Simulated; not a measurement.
# U2, r2SCAN0: a self-consistent calculation at fixed positions

Program: an electronic-structure code (development build), plane waves with its own PAW datasets. The cell matches entry 4124713 of the Crystallography Open Database, at 1.000 times its volume per atom.

## Input

Lengths are in Å, energies in eV and positions fractional. Keys for the starting density, mixing and convergence are left out.

```yaml
crystal:
  lattice:
    - [1.426, 2.9325, 0.0]
    - [1.426, -2.9325, 0.0]
    - [0.0, 0.0, -4.945]
  atoms:
    - { symbol: U, position: [0.105, 0.895, 0.75] }
    - { symbol: U, position: [0.895, 0.105, 0.25] }
kpoints:
  mp_grid: { grid: [4, 4, 2], shift: [0, 0, 0] }
magnetization:
  spin_polarized: false
scf:
  occupations: { method: cold, width: 0.0234 }
hamiltonian:
  pseudopotentials: { kind: paw }
  xc: r2scan0
basis:
  ecutwfc: 500
```

## Result

The hybrid ran on the mesh above. Its free energy and density were then corrected to a 7×7×4 mesh, by adding the change that an r2SCAN run showed between the two meshes.

- Free energy: -28185.4611 eV per cell, -14092.7306 eV per atom (its zero depends on the PAW datasets)
- Valence electrons: 28
- Spin: not polarised

Electrons near each atom are the smooth valence density's integral over a sphere (radii in Å: U 1.40). The spheres may overlap, only waves up to 11 Å⁻¹ are summed, and the values aren't ionic charges.

| Atom | Electrons |
|---|---|
| U 1 | 11.43 |
| U 2 | 11.43 |

Long-wave Fourier components of the smooth valence density, as the integral over the cell of the density times exp(-iG·r), in electrons:

| h k l | d, Å | Re | Im |
|---|---|---|---|
| 1 -1 0 | 2.933 | 2.56 | 0.00 |
| 0 1 0 | 2.565 | 6.16 | 0.00 |
| 1 0 0 | 2.565 | 6.15 | 0.00 |
| 1 -1 1 | 2.522 | 7.12 | 0.00 |
| 1 -1 -1 | 2.522 | -7.13 | 0.00 |
| 0 0 2 | 2.473 | -6.92 | 0.00 |
| 0 1 1 | 2.277 | -3.37 | 0.00 |
| 0 1 -1 | 2.277 | 3.37 | 0.00 |
| 1 0 1 | 2.277 | 3.36 | 0.00 |
| 1 0 -1 | 2.277 | -3.37 | 0.00 |
| 1 -1 2 | 1.890 | -0.68 | 0.00 |
| 1 -1 -2 | 1.890 | -0.69 | 0.00 |
| 0 1 2 | 1.780 | -1.56 | 0.00 |
| 0 1 -2 | 1.780 | -1.56 | 0.00 |

This state isn't known to be the ground state.
